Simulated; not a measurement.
# Si6P4Mg, r2SCAN: a self-consistent calculation at fixed positions

Program: an electronic-structure code (development build), plane waves with its own PAW datasets. The cell is a known structure type with other elements put in, then strained and with its atoms displaced. It was generated, and needn't be a real material.

## Input

Lengths are in Å, energies in eV and positions fractional. Keys for the starting density, mixing and convergence are left out.

```yaml
crystal:
  lattice:
    - [3.707005, 6.064305, 0.294655]
    - [-3.781764, 6.107467, 0.170097]
    - [0.062359, 0.134334, 3.729223]
  atoms:
    - { symbol: Si, position: [0.16377, 0.631498, 0.598986] }
    - { symbol: Si, position: [0.58948, 0.197508, 0.550973] }
    - { symbol: Si, position: [0.199991, 0.212207, 0.518892] }
    - { symbol: Si, position: [0.530423, 0.92682, 0.98139] }
    - { symbol: Si, position: [0.912599, 0.513924, 0.00542] }
    - { symbol: Si, position: [0.528322, 0.5039, 0.168493] }
    - { symbol: P, position: [0.341913, 0.330823, 0.977601] }
    - { symbol: Mg, position: [0.986955, 0.037489, 0.99144] }
    - { symbol: P, position: [0.830321, 0.400236, 0.55506] }
    - { symbol: P, position: [0.370147, 0.813041, 0.516658] }
    - { symbol: P, position: [0.81906, 0.807449, 0.493234] }
kpoints:
  mp_grid: { grid: [3, 3, 5], shift: [0.0, 0.5, 0.0] }
magnetization:
  spin_polarized: false
scf:
  occupations: { method: gaussian, width: 0.148 }
  lower_state_search: "off"
hamiltonian:
  pseudopotentials: { kind: paw }
  xc: r2scan
basis:
  ecutwfc: 500
```

## Result

- Free energy: -8790.4838 eV per cell, -799.1349 eV per atom (its zero depends on the PAW datasets)
- Energy extrapolated to zero smearing: -8790.4600 eV per cell
- Valence electrons: 54
- k-points at the start of the run: 23
- Spin: not polarised

Electrons near each atom are the smooth valence density's integral over a sphere (radii in Å: Si 1.40, P 1.39, Mg 1.40). The spheres may overlap, only waves up to 11 Å⁻¹ are summed, and the values aren't ionic charges.

| Atom | Electrons |
|---|---|
| Si 1 | 3.54 |
| Si 2 | 3.62 |
| Si 3 | 3.52 |
| Si 4 | 3.32 |
| Si 5 | 3.70 |
| Si 6 | 3.52 |
| P 7 | 5.07 |
| Mg 8 | 8.79 |
| P 9 | 5.00 |
| P 10 | 4.71 |
| P 11 | 4.69 |

Long-wave Fourier components of the smooth valence density, as its integral over the cell times exp(-iG·r), in electrons:

| h k l | d, Å | Re | Im |
|---|---|---|---|
| 0 1 0 | 6.412 | 2.78 | -2.41 |
| 1 0 0 | 6.333 | 4.21 | 0.43 |
| 1 1 0 | 6.073 | 2.73 | -1.07 |
| 1 -1 0 | 3.743 | 5.32 | 0.96 |
| 0 0 1 | 3.720 | 2.19 | 2.27 |
| 1 2 0 | 3.582 | 5.73 | -1.61 |
| 2 1 0 | 3.541 | 6.02 | -2.00 |
| 1 0 1 | 3.307 | 5.68 | 0.81 |
| 1 1 1 | 3.283 | 4.85 | -0.11 |
| 0 1 1 | 3.232 | 5.98 | -3.09 |
| 0 2 0 | 3.206 | 4.08 | 1.25 |
| 0 1 -1 | 3.204 | 4.72 | -4.46 |
| 2 0 0 | 3.167 | 5.69 | 5.46 |
| 1 0 -1 | 3.117 | 4.53 | -2.03 |

This state isn't known to be the ground state.
